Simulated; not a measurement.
# Mn4Ga2, a composed functional: a self-consistent calculation at fixed positions

Program: an electronic-structure code (development build), plane waves with its own PAW datasets. The cell is a known structure type with other elements put in, then strained and with its atoms displaced. It was generated, and needn't be a real material.

## Input

Lengths are in Å, energies in eV and positions fractional. Keys for the starting density, mixing and convergence are left out.

```yaml
crystal:
  lattice:
    - [4.299434, -0.003449, -0.004066]
    - [-2.152704, 3.722748, -0.001385]
    - [-0.005142, -0.004991, 5.448425]
  atoms:
    - { symbol: Mn, position: [0.327104, 0.64822, 0.756326] }
    - { symbol: Mn, position: [0.655964, 0.360292, 0.268428] }
    - { symbol: Ga, position: [0.33226, 0.665128, 0.246713] }
    - { symbol: Ga, position: [0.689678, 0.360164, 0.773297] }
    - { symbol: Mn, position: [0.052067, 0.04788, 0.028355] }
    - { symbol: Mn, position: [0.963329, 0.996666, 0.481163] }
kpoints:
  mp_grid: { grid: [5, 5, 4], shift: [0.0, 0.0, 0.5] }
magnetization:
  spin_polarized: false
scf:
  occupations: { method: fermi_dirac }
  lower_state_search: "off"
hamiltonian:
  pseudopotentials: { kind: paw }
  xc:
    exchange: { pbe: { weight: 1.0, kappa: 0.497, mu: 0.1904 } }
    correlation: { pbe: { weight: 1.0, beta: 0.0664 } }
basis:
  ecutwfc: 420
```

## Result

- Free energy: -23065.8412 eV per cell, -3844.3069 eV per atom (its zero depends on the PAW datasets)
- Energy extrapolated to zero smearing: -23065.5956 eV per cell
- Valence electrons: 86
- k-points at the start of the run: 50
- Spin: not polarised

Electrons near each atom are the smooth valence density's integral over a sphere (radii in Å: Mn 1.40, Ga 1.40). The spheres may overlap, only waves up to 11 Å⁻¹ are summed, and the values aren't ionic charges.

| Atom | Electrons |
|---|---|
| Mn 1 | 14.46 |
| Mn 2 | 14.57 |
| Ga 3 | 12.35 |
| Ga 4 | 12.25 |
| Mn 5 | 14.42 |
| Mn 6 | 14.36 |

Long-wave Fourier components of the smooth valence density, as its integral over the cell times exp(-iG·r), in electrons:

| h k l | d, Å | Re | Im |
|---|---|---|---|
| 0 0 1 | 5.448 | 0.79 | -3.96 |
| 1 -1 0 | 3.725 | 4.90 | 1.35 |
| 0 1 0 | 3.721 | -3.23 | -1.93 |
| 1 0 0 | 3.720 | 1.74 | -1.13 |
| 1 -1 -1 | 3.076 | 2.95 | 2.59 |
| 1 0 -1 | 3.076 | -1.74 | -5.21 |
| 0 1 -1 | 3.075 | 1.12 | 0.90 |
| 1 -1 1 | 3.074 | -3.84 | -6.44 |
| 0 1 1 | 3.070 | -3.10 | -6.71 |
| 1 0 1 | 3.069 | 0.80 | -6.94 |
| 0 0 2 | 2.724 | -17.5 | 4.05 |
| 1 0 -2 | 2.201 | 34.1 | 2.61 |
| 0 1 -2 | 2.200 | 31.6 | 0.17 |
| 1 -1 -2 | 2.200 | 25.3 | 4.18 |

This state isn't known to be the ground state.
